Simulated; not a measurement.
# Cs4Sn2As4, r2SCAN: a self-consistent calculation at fixed positions

Program: an electronic-structure code (development build), plane waves with its own PAW datasets. The cell matches entry 1008524 of the Crystallography Open Database, at 1.003 times its volume per atom.

## Input

Lengths are in Å, energies in eV and positions fractional. Keys for the starting density, mixing and convergence are left out.

```yaml
crystal:
  lattice:
    - [0.0, 0.0, 6.960903]
    - [7.33683, -3.870895, 3.480452]
    - [7.33683, 3.870895, -3.480452]
  atoms:
    - { symbol: Cs, position: [0.34, 0.0129, 0.6929] }
    - { symbol: Cs, position: [0.66, 0.9871, 0.3071] }
    - { symbol: Cs, position: [0.16, 0.6929, 0.0129] }
    - { symbol: Cs, position: [0.84, 0.3071, 0.9871] }
    - { symbol: Sn, position: [0.25, 0.5, 0.5] }
    - { symbol: Sn, position: [0.75, 0.5, 0.5] }
    - { symbol: As, position: [0.3252, 0.773, 0.4234] }
    - { symbol: As, position: [0.6748, 0.227, 0.5766] }
    - { symbol: As, position: [0.1748, 0.4234, 0.773] }
    - { symbol: As, position: [0.8252, 0.5766, 0.227] }
kpoints:
  mp_grid: { grid: [4, 3, 3], shift: [0.5, 0.0, 0.0] }
magnetization:
  spin_polarized: false
scf:
  occupations: { method: fermi_dirac }
  lower_state_search: "off"
hamiltonian:
  pseudopotentials: { kind: paw }
  xc: r2scan
basis:
  ecutwfc: 500
```

## Result

- Free energy: -54285.1408 eV per cell, -5428.5141 eV per atom (its zero depends on the PAW datasets)
- Energy extrapolated to zero smearing: -54285.1405 eV per cell
- Valence electrons: 124
- k-points at the start of the run: 12
- Spin: not polarised

Electrons near each atom are the smooth valence density's integral over a sphere (radii in Å: Cs 1.40, Sn 1.40, As 1.40). The spheres may overlap, only waves up to 11 Å⁻¹ are summed, and the values aren't ionic charges.

| Atom | Electrons |
|---|---|
| Cs 1 | 6.69 |
| Cs 2 | 6.69 |
| Cs 3 | 6.69 |
| Cs 4 | 6.69 |
| Sn 5 | 12.31 |
| Sn 6 | 12.31 |
| As 7 | 14.07 |
| As 8 | 14.07 |
| As 9 | 14.07 |
| As 10 | 14.07 |

Long-wave Fourier components of the smooth valence density, as its integral over the cell times exp(-iG·r), in electrons:

| h k l | d, Å | Re | Im |
|---|---|---|---|
| 0 1 1 | 7.337 | 35.7 | 0.00 |
| 0 0 1 | 6.847 | -36.2 | 0.00 |
| 0 1 0 | 6.847 | -36.2 | 0.00 |
| 1 0 -2 | 4.229 | -25.0 | 0.00 |
| 1 1 1 | 4.229 | -25.0 | 0.00 |
| 1 2 0 | 4.229 | 25.0 | 0.00 |
| 1 -1 -1 | 4.229 | 25.0 | 0.00 |
| 0 1 2 | 4.135 | -23.5 | 0.00 |
| 0 2 1 | 4.135 | -23.5 | 0.00 |
| 0 1 -1 | 3.871 | -15.5 | 0.00 |
| 0 2 2 | 3.668 | -30.9 | 0.00 |
| 2 1 -1 | 3.481 | 42.2 | 0.00 |
| 0 0 2 | 3.424 | 11.0 | 0.00 |
| 0 2 0 | 3.424 | 11.0 | 0.00 |

This state isn't known to be the ground state.
